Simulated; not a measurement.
# Cu2O6C2H4, revPBE: a self-consistent calculation at fixed positions

Program: an electronic-structure code (development build), plane waves with its own PAW datasets. The cell is a slab in vacuum. It was generated, and needn't be a real material.

## Input

Lengths are in Å, energies in eV and positions fractional. Keys for the starting density, mixing and convergence are left out.

```yaml
crystal:
  lattice:
    - [3.215098, 0.0, 0.0]
    - [-1.077918, -7.138027, 0.0]
    - [0.0, 0.0, 21.84315425]
  atoms:
    - { symbol: Cu, position: [0.521012, 0.514263, 0.45731765] }
    - { symbol: Cu, position: [0.564543, 0.538883, 0.59267083] }
    - { symbol: O, position: [0.147438, 0.469027, 0.52575571] }
    - { symbol: O, position: [0.895005, 0.566803, 0.39036715] }
    - { symbol: O, position: [0.455202, 0.241513, 0.44114394] }
    - { symbol: O, position: [0.632198, 0.79924, 0.57712626] }
    - { symbol: O, position: [0.600804, 0.788729, 0.47517852] }
    - { symbol: O, position: [0.498999, 0.267925, 0.61086206] }
    - { symbol: C, position: [0.438578, 0.154921, 0.39283948] }
    - { symbol: C, position: [0.625519, 0.874313, 0.52577971] }
    - { symbol: H, position: [0.40191, 0.005279, 0.39083395] }
    - { symbol: H, position: [0.654711, 0.021595, 0.5265516] }
    - { symbol: H, position: [0.092966, 0.345321, 0.52641895] }
    - { symbol: H, position: [0.952586, 0.688454, 0.38913794] }
kpoints:
  mp_grid: { grid: [6, 3, 1], shift: [0.0, 0.0, 0.0] }
magnetization:
  spin_polarized: false
scf:
  occupations: { method: fermi_dirac, width: 0.0267 }
  lower_state_search: "off"
hamiltonian:
  pseudopotentials: { kind: paw }
  xc: revpbe
efield:
  axis: 3
  dipole_correction: true
basis:
  ecutwfc: 420
```

## Result

- Free energy: -17226.2551 eV per cell, -1230.4468 eV per atom (its zero depends on the PAW datasets)
- Energy extrapolated to zero smearing: -17226.2450 eV per cell
- Valence electrons: 86
- k-points at the start of the run: 10
- Spin: not polarised

Electrons near each atom are the smooth valence density's integral over a sphere (radii in Å: Cu 1.40, O 0.95, C 1.06, H 0.66). The spheres may overlap, only waves up to 11 Å⁻¹ are summed, and the values aren't ionic charges.

| Atom | Electrons |
|---|---|
| Cu 1 | 19.01 |
| Cu 2 | 18.66 |
| O 3 | 5.91 |
| O 4 | 5.87 |
| O 5 | 5.91 |
| O 6 | 5.98 |
| O 7 | 5.96 |
| O 8 | 5.29 |
| C 9 | 4.65 |
| C 10 | 5.66 |
| H 11 | 0.87 |
| H 12 | 0.93 |
| H 13 | 1.31 |
| H 14 | 1.36 |

Long-wave Fourier components of the smooth valence density, as its integral over the cell times exp(-iG·r), in electrons:

| h k l | d, Å | Re | Im |
|---|---|---|---|
| 0 0 1 | 21.843 | -76.2 | 3.35 |
| 0 0 2 | 10.922 | 50.6 | -4.84 |
| 0 0 3 | 7.281 | -19.2 | 3.16 |
| 0 1 0 | 7.138 | -37.9 | 6.20 |
| 0 1 1 | 6.785 | 31.8 | -9.57 |
| 0 1 -1 | 6.785 | 35.4 | -3.25 |
| 0 1 2 | 5.975 | -18.5 | 11.1 |
| 0 1 -2 | 5.975 | -26.2 | 2.28 |
| 0 0 4 | 5.461 | -7.20 | 1.95 |
| 0 1 3 | 5.097 | 2.40 | -8.86 |
| 0 1 -3 | 5.097 | 13.8 | -3.68 |
| 0 0 5 | 4.369 | 21.4 | -9.46 |
| 0 1 4 | 4.337 | 11.2 | 2.46 |
| 0 1 -4 | 4.337 | -2.13 | 6.89 |

This state isn't known to be the ground state.
